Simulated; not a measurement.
# SrHGeGa, r2SCANh: a self-consistent calculation at fixed positions

Program: an electronic-structure code (development build), plane waves with its own PAW datasets. The cell is strained, with displaced atoms. It was generated, and needn't be a real material.

## Input

Lengths are in Å, energies in eV and positions fractional. Keys for the starting density, mixing and convergence are left out.

```yaml
crystal:
  lattice:
    - [4.182514, 0.025108, -0.022113]
    - [-2.069513, 3.569929, 0.024705]
    - [-0.026026, 0.018548, 4.93018]
  atoms:
    - { symbol: Sr, position: [0.960155, 0.980895, 0.994553] }
    - { symbol: H, position: [0.669027, 0.294889, 0.939456] }
    - { symbol: Ge, position: [0.370433, 0.69439, 0.4404] }
    - { symbol: Ga, position: [0.745056, 0.373259, 0.607482] }
kpoints:
  mp_grid: { grid: [3, 3, 2], shift: [0, 0, 0] }
magnetization:
  spin_polarized: false
scf:
  occupations: { method: fermi_dirac, width: 0.0287 }
hamiltonian:
  pseudopotentials: { kind: paw }
  xc: r2scanh
basis:
  ecutwfc: 500
```

## Result

The hybrid ran on the mesh above. Its free energy and density were then corrected to a 5×5×4 mesh, by adding the change that an r2SCAN run showed between the two meshes.

- Free energy: -11665.0869 eV per cell, -2916.2717 eV per atom (its zero depends on the PAW datasets)
- Valence electrons: 38
- k-points at the start of the run: 10
- Spin: not polarised

Electrons near each atom are the smooth valence density's integral over a sphere (radii in Å: Sr 1.40, H 0.66, Ge 1.40, Ga 1.40). The spheres may overlap, only waves up to 11 Å⁻¹ are summed, and the values aren't ionic charges.

| Atom | Electrons |
|---|---|
| Sr 1 | 8.10 |
| H 2 | 0.72 |
| Ge 3 | 13.08 |
| Ga 4 | 12.33 |

Long-wave Fourier components of the smooth valence density, as the integral over the cell of the density times exp(-iG·r), in electrons:

| h k l | d, Å | Re | Im |
|---|---|---|---|
| 0 0 1 | 4.930 | -12.0 | 3.12 |
| 1 0 0 | 3.631 | -2.69 | 4.25 |
| 1 -1 0 | 3.593 | -6.76 | 2.59 |
| 0 1 0 | 3.582 | -5.34 | 2.88 |
| 1 0 -1 | 2.931 | 18.8 | -1.13 |
| 1 -1 -1 | 2.922 | 5.41 | -0.45 |
| 1 0 1 | 2.916 | 1.87 | 3.43 |
| 0 1 1 | 2.909 | 19.6 | -6.07 |
| 0 1 -1 | 2.887 | 4.56 | -0.81 |
| 1 -1 1 | 2.886 | 19.9 | -5.09 |
| 0 0 2 | 2.465 | 11.9 | -1.46 |
| 2 -1 0 | 2.091 | 15.4 | -6.15 |
| 1 1 0 | 2.085 | 15.0 | -6.77 |
| 1 -2 0 | 2.063 | 17.4 | 0.70 |

This state isn't known to be the ground state.
